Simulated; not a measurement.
# Ge2, a composed functional: a self-consistent calculation at fixed positions

Program: an electronic-structure code (development build), plane waves with its own PAW datasets. The system is an isolated atom, molecule or cluster in a periodic box.

## Input

Lengths are in Å, energies in eV and positions fractional. Keys for the starting density, mixing and convergence are left out.

```yaml
crystal:
  lattice:
    - [9.418088, 0.0, 0.0]
    - [0.0, 8.736492, 0.0]
    - [0.0, 0.0, 9.812229]
  atoms:
    - { symbol: Ge, position: [0.560758404, 0.464157715, 0.423477717], spin: 1.0 }
    - { symbol: Ge, position: [0.439241596, 0.535842285, 0.576522283], spin: 1.0 }
kpoints:
  mp_grid: { grid: [1, 1, 1], shift: [0, 0, 0] }
magnetization:
  spin_polarized: true
scf:
  occupations: { method: fermi_dirac }
hamiltonian:
  pseudopotentials: { kind: paw }
  xc: { exchange: pbe, correlation: pbe, exx: { coeff: 0.109 } }
basis:
  ecutwfc: 420
```

## Result

- Free energy: -8585.3569 eV per cell, -4292.6785 eV per atom (its zero depends on the PAW datasets)
- Valence electrons: 28
- k-points at the start of the run: 1
- Spin: collinear
- Total spin moment of the cell: about 2.0 μB

Electrons near each atom are the smooth valence density's integral over a sphere (radii in Å: Ge 1.40). The spheres may overlap, only waves up to 11 Å⁻¹ are summed, and the values aren't ionic charges. The spin moments are the program's own, from other spheres that don't overlap.

| Atom | Electrons | Spin moment, μB |
|---|---|---|
| Ge 1 | 13.00 | 0.19 |
| Ge 2 | 13.00 | 0.19 |

Long-wave Fourier components of the smooth valence density, as its integral over the cell times exp(-iG·r), in electrons:

| h k l | d, Å | Re | Im |
|---|---|---|---|
| 0 0 1 | 9.812 | -23.7 | 0.00 |
| 1 0 0 | 9.418 | -24.7 | 0.00 |
| 0 1 0 | 8.736 | -25.9 | 0.00 |
| 1 0 1 | 6.795 | 25.3 | 0.00 |
| 1 0 -1 | 6.795 | 16.7 | 0.00 |
| 0 1 1 | 6.525 | 19.4 | 0.00 |
| 0 1 -1 | 6.525 | 24.6 | 0.00 |
| 1 1 0 | 6.405 | 25.0 | 0.00 |
| 1 -1 0 | 6.405 | 20.8 | 0.00 |
| 1 1 1 | 5.364 | -23.0 | 0.00 |
| 1 1 -1 | 5.364 | -19.7 | 0.00 |
| 1 -1 1 | 5.364 | -24.0 | 0.00 |
| 1 -1 -1 | 5.364 | -11.4 | 0.00 |
| 0 0 2 | 4.906 | 13.6 | 0.00 |

This state isn't known to be the ground state.
